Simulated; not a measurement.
# Ru2Sn8Mg2, revPBE: a self-consistent calculation at fixed positions

Program: an electronic-structure code (development build), plane waves with its own PAW datasets. The cell is strained, with displaced atoms. It was generated, and needn't be a real material.

## Input

Lengths are in Å, energies in eV and positions fractional. Keys for the starting density, mixing and convergence are left out.

```yaml
crystal:
  lattice:
    - [-0.049322, 6.674361, -0.09019]
    - [6.692765, -0.049322, 0.016103]
    - [3.308379, 3.38725, -5.675323]
  atoms:
    - { symbol: Ru, position: [0.30608, 0.262241, 0.496666] }
    - { symbol: Ru, position: [0.705083, 0.757797, 0.504259] }
    - { symbol: Sn, position: [0.702179, 0.464886, 0.268564] }
    - { symbol: Sn, position: [0.568913, 0.018279, 0.218736] }
    - { symbol: Sn, position: [0.999582, 0.234886, 0.217291] }
    - { symbol: Sn, position: [0.175955, 0.630629, 0.376985] }
    - { symbol: Sn, position: [0.850087, 0.305128, 0.695324] }
    - { symbol: Sn, position: [0.056384, 0.852216, 0.665933] }
    - { symbol: Sn, position: [0.463331, 0.970065, 0.726037] }
    - { symbol: Sn, position: [0.29157, 0.463392, 0.766062] }
    - { symbol: Mg, position: [0.910335, 0.956142, 0.062511] }
    - { symbol: Mg, position: [0.549694, 0.487459, 0.980828] }
kpoints:
  mp_grid: { grid: [3, 3, 3], shift: [0.5, 0.5, 0.5] }
magnetization:
  spin_polarized: false
scf:
  occupations: { method: fermi_dirac }
  lower_state_search: "off"
hamiltonian:
  pseudopotentials: { kind: paw }
  xc: revpbe
basis:
  ecutwfc: 420
```

## Result

- Free energy: -63855.0052 eV per cell, -5321.2504 eV per atom (its zero depends on the PAW datasets)
- Energy extrapolated to zero smearing: -63854.9207 eV per cell
- Valence electrons: 164
- k-points at the start of the run: 14
- Spin: not polarised

Electrons near each atom are the smooth valence density's integral over a sphere (radii in Å: Ru 1.40, Sn 1.40, Mg 1.40). The spheres may overlap, only waves up to 11 Å⁻¹ are summed, and the values aren't ionic charges.

| Atom | Electrons |
|---|---|
| Ru 1 | 15.58 |
| Ru 2 | 15.27 |
| Sn 3 | 12.66 |
| Sn 4 | 12.53 |
| Sn 5 | 12.51 |
| Sn 6 | 12.54 |
| Sn 7 | 12.53 |
| Sn 8 | 12.31 |
| Sn 9 | 12.35 |
| Sn 10 | 12.48 |
| Mg 11 | 9.55 |
| Mg 12 | 9.07 |

Long-wave Fourier components of the smooth valence density, as its integral over the cell times exp(-iG·r), in electrons:

| h k l | d, Å | Re | Im |
|---|---|---|---|
| 1 0 1 | 5.810 | 15.8 | 8.60 |
| 0 1 0 | 5.766 | -4.21 | -7.40 |
| 0 1 1 | 5.743 | -2.21 | -6.08 |
| 1 0 0 | 5.676 | -3.30 | 4.84 |
| 0 0 1 | 5.637 | -26.2 | -0.66 |
| 1 -1 0 | 4.760 | 8.46 | 8.14 |
| 1 1 1 | 4.691 | 19.9 | -1.15 |
| 1 -1 1 | 3.677 | 3.61 | 5.24 |
| 1 1 2 | 3.634 | -16.6 | 12.3 |
| 1 -1 -1 | 3.598 | -2.45 | 4.29 |
| 1 1 0 | 3.578 | -2.94 | 5.12 |
| 0 2 1 | 3.346 | 12.3 | -0.70 |
| 2 0 1 | 3.336 | 4.67 | 4.53 |
| 1 0 2 | 3.312 | 8.84 | -12.0 |

This state isn't known to be the ground state.
